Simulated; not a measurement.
# O8Mg2Na4Ga2, a composed functional: a self-consistent calculation at fixed positions

Program: an electronic-structure code (development build), plane waves with its own PAW datasets. The cell is a known structure type with other elements put in, then strained and with its atoms displaced. It was generated, and needn't be a real material.

## Input

Lengths are in Å, energies in eV and positions fractional. Keys for the starting density, mixing and convergence are left out.

```yaml
crystal:
  lattice:
    - [6.923127, -0.17021, -0.006992]
    - [-0.133062, 5.467721, -0.037013]
    - [-0.002529, -0.035568, 5.092473]
  atoms:
    - { symbol: O, position: [0.729632, 0.593844, 0.427672] }
    - { symbol: O, position: [0.228647, 0.397504, 0.934615] }
    - { symbol: O, position: [0.283132, 0.724377, 0.315546] }
    - { symbol: O, position: [0.767029, 0.308573, 0.807767] }
    - { symbol: Mg, position: [0.996299, 0.192171, 0.99738] }
    - { symbol: Mg, position: [0.500857, 0.808929, 0.511934] }
    - { symbol: O, position: [0.931467, 0.218621, 0.364057] }
    - { symbol: O, position: [0.441441, 0.78361, 0.864707] }
    - { symbol: O, position: [0.562916, 0.156444, 0.438978] }
    - { symbol: O, position: [0.071215, 0.865489, 0.926123] }
    - { symbol: Na, position: [0.48581, 0.182745, 0.992245] }
    - { symbol: Na, position: [0.019773, 0.811083, 0.484798] }
    - { symbol: Na, position: [0.763268, 0.673659, 0.971665] }
    - { symbol: Na, position: [0.223204, 0.351489, 0.464804] }
    - { symbol: Ga, position: [0.241154, 0.674781, 0.0145] }
    - { symbol: Ga, position: [0.739002, 0.308223, 0.504774] }
kpoints:
  mp_grid: { grid: [3, 4, 4], shift: [0.0, 0.0, 0.0] }
magnetization:
  spin_polarized: false
scf:
  occupations: { method: fermi_dirac, width: 0.0282 }
  lower_state_search: "off"
hamiltonian:
  pseudopotentials: { kind: paw }
  xc:
    exchange: { pbe: { weight: 1.0, kappa: 0.584, mu: 0.2081 } }
    correlation: pbe
basis:
  ecutwfc: 420
```

## Result

- Free energy: -21844.5990 eV per cell, -1365.2874 eV per atom (its zero depends on the PAW datasets)
- Energy extrapolated to zero smearing: -21844.5671 eV per cell
- Valence electrons: 130
- k-points at the start of the run: 26
- Spin: not polarised

Electrons near each atom are the smooth valence density's integral over a sphere (radii in Å: O 0.95, Mg 1.40, Na 1.40, Ga 1.40). The spheres may overlap, only waves up to 11 Å⁻¹ are summed, and the values aren't ionic charges.

| Atom | Electrons |
|---|---|
| O 1 | 5.81 |
| O 2 | 5.92 |
| O 3 | 5.95 |
| O 4 | 5.91 |
| Mg 5 | 10.04 |
| Mg 6 | 10.21 |
| O 7 | 5.87 |
| O 8 | 5.81 |
| O 9 | 5.99 |
| O 10 | 5.80 |
| Na 11 | 8.56 |
| Na 12 | 8.60 |
| Na 13 | 8.51 |
| Na 14 | 8.52 |
| Ga 15 | 16.42 |
| Ga 16 | 17.47 |

Long-wave Fourier components of the smooth valence density, as its integral over the cell times exp(-iG·r), in electrons:

| h k l | d, Å | Re | Im |
|---|---|---|---|
| 1 0 0 | 6.917 | 1.06 | -1.31 |
| 0 1 0 | 5.462 | -8.06 | -0.12 |
| 0 0 1 | 5.092 | -0.20 | -0.32 |
| 1 -1 0 | 4.393 | -19.6 | 4.87 |
| 1 1 0 | 4.188 | 17.2 | -5.17 |
| 1 0 -1 | 4.105 | 10.8 | -14.8 |
| 1 0 1 | 4.097 | 1.57 | -20.9 |
| 0 1 -1 | 3.751 | 0.39 | 6.58 |
| 0 1 1 | 3.699 | 0.31 | 7.65 |
| 2 0 0 | 3.458 | -9.21 | -3.56 |
| 1 -1 1 | 3.342 | 7.95 | 3.71 |
| 1 -1 -1 | 3.310 | 3.12 | 2.96 |
| 1 1 -1 | 3.254 | -3.31 | 5.77 |
| 1 1 1 | 3.216 | 2.18 | 3.76 |

This state isn't known to be the ground state.
